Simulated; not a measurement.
# Hg8Pd8, r2SCAN: a self-consistent calculation at fixed positions

Program: an electronic-structure code (development build), plane waves with its own PAW datasets. The cell is a slab in vacuum. It was generated, and needn't be a real material.

## Input

Lengths are in Å, energies in eV and positions fractional. Keys for the starting density, mixing and convergence are left out.

```yaml
crystal:
  lattice:
    - [4.312244, 0.0, 0.0]
    - [-0.017614, -4.236135, 0.0]
    - [0.0, 0.0, 25.741889]
  atoms:
    - { symbol: Hg, position: [0.015761, 0.010521, 0.037451] }
    - { symbol: Hg, position: [0.001494, 0.001315, 0.182055] }
    - { symbol: Hg, position: [0.004889, 0.995928, 0.326129] }
    - { symbol: Hg, position: [0.00605, 0.025093, 0.469702] }
    - { symbol: Pd, position: [0.485815, 0.990399, 0.109572] }
    - { symbol: Pd, position: [0.503235, 0.019777, 0.253615] }
    - { symbol: Pd, position: [0.494446, 0.023919, 0.39688] }
    - { symbol: Pd, position: [0.511313, 0.037059, 0.541075] }
    - { symbol: Pd, position: [0.007563, 0.494936, 0.10856] }
    - { symbol: Pd, position: [0.005547, 0.524147, 0.253125] }
    - { symbol: Pd, position: [0.011154, 0.514665, 0.398041] }
    - { symbol: Pd, position: [0.023097, 0.527431, 0.543884] }
    - { symbol: Hg, position: [0.505717, 0.50088, 0.037551] }
    - { symbol: Hg, position: [0.508898, 0.515427, 0.179775] }
    - { symbol: Hg, position: [0.494604, 0.53981, 0.324272] }
    - { symbol: Hg, position: [0.500395, 0.522368, 0.470661] }
kpoints:
  mp_grid: { grid: [4, 4, 1], shift: [0.5, 0.0, 0.0] }
magnetization:
  spin_polarized: false
scf:
  occupations: { method: fermi_dirac }
  lower_state_search: "off"
hamiltonian:
  pseudopotentials: { kind: paw }
  xc: r2scan
basis:
  ecutwfc: 500
```

## Result

- Free energy: -166509.0290 eV per cell, -10406.8143 eV per atom (its zero depends on the PAW datasets)
- Energy extrapolated to zero smearing: -166508.9723 eV per cell
- Valence electrons: 304
- k-points at the start of the run: 8
- Spin: not polarised

Electrons near each atom are the smooth valence density's integral over a sphere (radii in Å: Hg 1.40, Pd 1.40). The spheres may overlap, only waves up to 11 Å⁻¹ are summed, and the values aren't ionic charges.

| Atom | Electrons |
|---|---|
| Hg 1 | 18.62 |
| Hg 2 | 18.74 |
| Hg 3 | 18.75 |
| Hg 4 | 18.72 |
| Pd 5 | 17.34 |
| Pd 6 | 17.32 |
| Pd 7 | 17.31 |
| Pd 8 | 17.15 |
| Pd 9 | 17.33 |
| Pd 10 | 17.32 |
| Pd 11 | 17.31 |
| Pd 12 | 17.12 |
| Hg 13 | 18.62 |
| Hg 14 | 18.74 |
| Hg 15 | 18.75 |
| Hg 16 | 18.72 |

Long-wave Fourier components of the smooth valence density, as its integral over the cell times exp(-iG·r), in electrons:

| h k l | d, Å | Re | Im |
|---|---|---|---|
| 0 0 1 | 25.742 | -37.9 | -158 |
| 0 0 2 | 12.871 | 34.8 | -18.6 |
| 0 0 3 | 8.581 | -27.6 | -32.2 |
| 0 0 4 | 6.436 | 20.7 | -29.8 |
| 0 0 5 | 5.148 | -12.3 | -4.87 |
| 1 0 0 | 4.312 | -0.16 | -6.61 |
| 0 0 6 | 4.290 | 7.71 | -29.8 |
| 1 0 1 | 4.253 | -2.75 | 1.33 |
| 1 0 -1 | 4.253 | 2.52 | 0.81 |
| 0 1 0 | 4.236 | 0.24 | 3.54 |
| 0 1 1 | 4.180 | 4.66 | -1.16 |
| 0 1 -1 | 4.180 | -5.44 | 0.81 |
| 1 0 2 | 4.089 | -0.08 | -2.55 |
| 1 0 -2 | 4.089 | -0.23 | -2.84 |

This state isn't known to be the ground state.
